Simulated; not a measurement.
# B2Co3Hf, PBE: a self-consistent calculation at fixed positions

Program: an electronic-structure code (development build), plane waves with its own PAW datasets. The cell is disordered. It was generated, and needn't be a real material.

## Input

Lengths are in Å, energies in eV and positions fractional. Keys for the starting density, mixing and convergence are left out.

```yaml
crystal:
  lattice:
    - [4.477294, 0.607068, -0.462158]
    - [0.778731, 4.122374, -0.24131]
    - [0.197141, -0.663888, 3.63339]
  atoms:
    - { symbol: B, position: [0.592047, 0.25518, 0.139145] }
    - { symbol: B, position: [0.032522, 0.625009, 0.561302] }
    - { symbol: Co, position: [0.010413, 0.004732, 0.274652] }
    - { symbol: Co, position: [0.906261, 0.335634, 0.847368] }
    - { symbol: Co, position: [0.382588, 0.627774, 0.910889] }
    - { symbol: Hf, position: [0.533639, 0.975526, 0.553689] }
kpoints:
  mp_grid: { grid: [4, 5, 5], shift: [0.0, 0.5, 0.5] }
magnetization:
  spin_polarized: false
scf:
  occupations: { method: fermi_dirac }
  lower_state_search: "off"
hamiltonian:
  pseudopotentials: { kind: paw }
  xc: pbe
basis:
  ecutwfc: 420
```

## Result

- Free energy: -31409.3709 eV per cell, -5234.8951 eV per atom (its zero depends on the PAW datasets)
- Energy extrapolated to zero smearing: -31409.2810 eV per cell
- Valence electrons: 83
- k-points at the start of the run: 51
- Spin: not polarised

Electrons near each atom are the smooth valence density's integral over a sphere (radii in Å: B 1.15, Co 1.39, Hf 1.40). The spheres may overlap, only waves up to 11 Å⁻¹ are summed, and the values aren't ionic charges.

| Atom | Electrons |
|---|---|
| B 1 | 3.25 |
| B 2 | 2.88 |
| Co 3 | 17.56 |
| Co 4 | 17.32 |
| Co 5 | 17.56 |
| Hf 6 | 24.55 |

Long-wave Fourier components of the smooth valence density, as its integral over the cell times exp(-iG·r), in electrons:

| h k l | d, Å | Re | Im |
|---|---|---|---|
| 1 0 0 | 4.304 | -4.45 | 2.52 |
| 0 1 0 | 3.892 | 15.6 | 0.12 |
| 0 0 1 | 3.606 | -1.42 | 10.7 |
| 1 1 0 | 3.477 | 8.69 | -11.7 |
| 0 1 -1 | 2.977 | -29.8 | 14.3 |
| 1 1 -1 | 2.779 | 16.0 | 2.63 |
| 1 0 -1 | 2.764 | 12.2 | 6.97 |
| 1 0 1 | 2.764 | 7.18 | -18.1 |
| 1 -1 0 | 2.521 | -14.2 | 19.9 |
| 0 1 1 | 2.404 | -23.1 | -17.1 |
| 1 1 1 | 2.296 | 29.7 | -17.0 |
| 1 -1 1 | 2.213 | -5.91 | -15.1 |
| 2 1 0 | 2.196 | 20.3 | -19.6 |
| 2 0 0 | 2.152 | 27.7 | 12.0 |

This state isn't known to be the ground state.
